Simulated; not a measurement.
# C3Hf3I2O2Cl2, PBE: a self-consistent calculation at fixed positions

Program: an electronic-structure code (development build), plane waves with its own PAW datasets. The cell is a stack of two films. It was generated, and needn't be a real material.

## Input

Lengths are in Å, energies in eV and positions fractional. Keys for the starting density, mixing and convergence are left out.

```yaml
crystal:
  lattice:
    - [3.555239, -0.086135, 0.011166]
    - [0.968463, -3.502539, -0.050232]
    - [0.055116, 0.258734, 17.204029]
  atoms:
    - { symbol: C, position: [0.048264, 0.604333, 0.102232] }
    - { symbol: C, position: [0.369524, 0.988178, 0.234754] }
    - { symbol: C, position: [0.679738, 0.29351, 0.378876] }
    - { symbol: Hf, position: [0.280847, 0.952109, 0.043438] }
    - { symbol: Hf, position: [0.669971, 0.284011, 0.17529] }
    - { symbol: Hf, position: [0.974688, 0.68712, 0.307481] }
    - { symbol: I, position: [0.481108, 0.780808, 0.752479] }
    - { symbol: I, position: [0.974771, 0.293587, 0.630992] }
    - { symbol: O, position: [0.012817, 0.76056, 0.680071] }
    - { symbol: O, position: [0.485874, 0.279502, 0.701937] }
    - { symbol: Cl, position: [0.987014, 0.790298, 0.884152] }
    - { symbol: Cl, position: [0.431026, 0.271586, 0.507723] }
kpoints:
  mp_grid: { grid: [5, 5, 1], shift: [0.5, 0.0, 0.0] }
magnetization:
  spin_polarized: false
scf:
  occupations: { method: fermi_dirac }
  lower_state_search: "off"
hamiltonian:
  pseudopotentials: { kind: paw }
  xc: pbe
basis:
  ecutwfc: 420
```

## Result

- Free energy: -66220.4344 eV per cell, -5518.3695 eV per atom (its zero depends on the PAW datasets)
- Energy extrapolated to zero smearing: -66220.3256 eV per cell
- Valence electrons: 150
- k-points at the start of the run: 13
- Spin: not polarised

Electrons near each atom are the smooth valence density's integral over a sphere (radii in Å: C 1.06, Hf 1.40, I 1.40, O 0.95, Cl 1.28). The spheres may overlap, only waves up to 11 Å⁻¹ are summed, and the values aren't ionic charges.

| Atom | Electrons |
|---|---|
| C 1 | 3.79 |
| C 2 | 3.75 |
| C 3 | 3.29 |
| Hf 4 | 24.04 |
| Hf 5 | 24.22 |
| Hf 6 | 23.84 |
| I 7 | 15.46 |
| I 8 | 15.50 |
| O 9 | 5.90 |
| O 10 | 5.87 |
| Cl 11 | 6.17 |
| Cl 12 | 6.13 |

Long-wave Fourier components of the smooth valence density, as its integral over the cell times exp(-iG·r), in electrons:

| h k l | d, Å | Re | Im |
|---|---|---|---|
| 0 0 1 | 17.198 | 10.8 | -17.9 |
| 0 0 2 | 8.599 | -32.5 | -33.9 |
| 0 0 3 | 5.733 | 24.1 | -9.42 |
| 0 0 4 | 4.299 | 3.96 | -8.40 |
| 0 1 0 | 3.477 | 5.72 | 4.17 |
| 0 0 5 | 3.440 | -9.86 | -3.14 |
| 0 1 -1 | 3.428 | 25.1 | 3.35 |
| 1 0 0 | 3.403 | 5.82 | -1.06 |
| 0 1 1 | 3.388 | 15.8 | 12.2 |
| 1 0 1 | 3.348 | -0.40 | -20.4 |
| 1 0 -1 | 3.329 | -24.6 | -4.97 |
| 0 1 -2 | 3.258 | 49.9 | -4.01 |
| 0 1 2 | 3.190 | -14.8 | -14.8 |
| 1 0 2 | 3.180 | -2.22 | -14.6 |

This state isn't known to be the ground state.
